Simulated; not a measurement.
# Ga2B2O6, a composed functional: a self-consistent calculation at fixed positions

Program: an electronic-structure code (development build), plane waves with its own PAW datasets. The cell is strained, with displaced atoms. It was generated, and needn't be a real material.

## Input

Lengths are in Å, energies in eV and positions fractional. Keys for the starting density, mixing and convergence are left out.

```yaml
crystal:
  lattice:
    - [2.264797, 4.038342, 0.060368]
    - [-2.296851, 4.056849, 0.036679]
    - [0.035202, -2.640408, 4.780265]
  atoms:
    - { symbol: Ga, position: [0.022199, 0.029075, 0.030123] }
    - { symbol: Ga, position: [0.50433, 0.499397, 0.487503] }
    - { symbol: B, position: [0.228147, 0.269577, 0.748465] }
    - { symbol: B, position: [0.741731, 0.780183, 0.26972] }
    - { symbol: O, position: [0.576875, 0.267115, 0.760277] }
    - { symbol: O, position: [0.949426, 0.56755, 0.752491] }
    - { symbol: O, position: [0.258153, 0.940391, 0.73396] }
    - { symbol: O, position: [0.437864, 0.736051, 0.260143] }
    - { symbol: O, position: [0.091124, 0.470251, 0.265178] }
    - { symbol: O, position: [0.77736, 0.041347, 0.262726] }
kpoints:
  mp_grid: { grid: [3, 3, 3], shift: [0, 0, 0] }
magnetization:
  spin_polarized: false
scf:
  occupations: { method: methfessel_paxton, width: 0.0673 }
hamiltonian:
  pseudopotentials: { kind: paw }
  xc: { preset: r2scan0, exx: 0.162 }
basis:
  ecutwfc: 500
```

## Result

The hybrid ran on the mesh above. Its free energy and density were then corrected to a 5×5×4 mesh, by adding the change that an r2SCAN run showed between the two meshes.

- Free energy: -11307.8932 eV per cell, -1130.7893 eV per atom (its zero depends on the PAW datasets)
- Valence electrons: 68
- k-points at the start of the run: 14
- Spin: not polarised

Electrons near each atom are the smooth valence density's integral over a sphere (radii in Å: Ga 1.40, B 1.15, O 0.95). The spheres may overlap, only waves up to 11 Å⁻¹ are summed, and the values aren't ionic charges.

| Atom | Electrons |
|---|---|
| Ga 1 | 12.37 |
| Ga 2 | 13.19 |
| B 3 | 4.69 |
| B 4 | 4.55 |
| O 5 | 5.81 |
| O 6 | 5.99 |
| O 7 | 5.91 |
| O 8 | 5.92 |
| O 9 | 5.91 |
| O 10 | 6.02 |

Long-wave Fourier components of the smooth valence density, as its integral over the cell times exp(-iG·r), in electrons:

| h k l | d, Å | Re | Im |
|---|---|---|---|
| 0 0 1 | 4.811 | -1.84 | -2.69 |
| 1 1 -1 | 3.872 | -2.10 | 0.57 |
| 0 1 0 | 3.846 | -1.09 | -0.17 |
| 1 0 0 | 3.839 | 0.53 | -1.94 |
| 1 1 0 | 3.567 | 15.2 | -1.18 |
| 0 1 -1 | 3.486 | 12.2 | -1.03 |
| 1 0 -1 | 3.442 | 14.6 | 0.07 |
| 1 0 1 | 2.695 | 19.1 | -1.93 |
| 0 1 1 | 2.679 | 20.8 | -3.23 |
| 1 1 -2 | 2.662 | 20.8 | -2.26 |
| 0 0 2 | 2.406 | -8.96 | 0.14 |
| 1 1 1 | 2.377 | 0.80 | -4.29 |
| 0 1 -2 | 2.335 | 0.29 | 2.48 |
| 1 2 -1 | 2.330 | 4.46 | -2.89 |

This state isn't known to be the ground state.
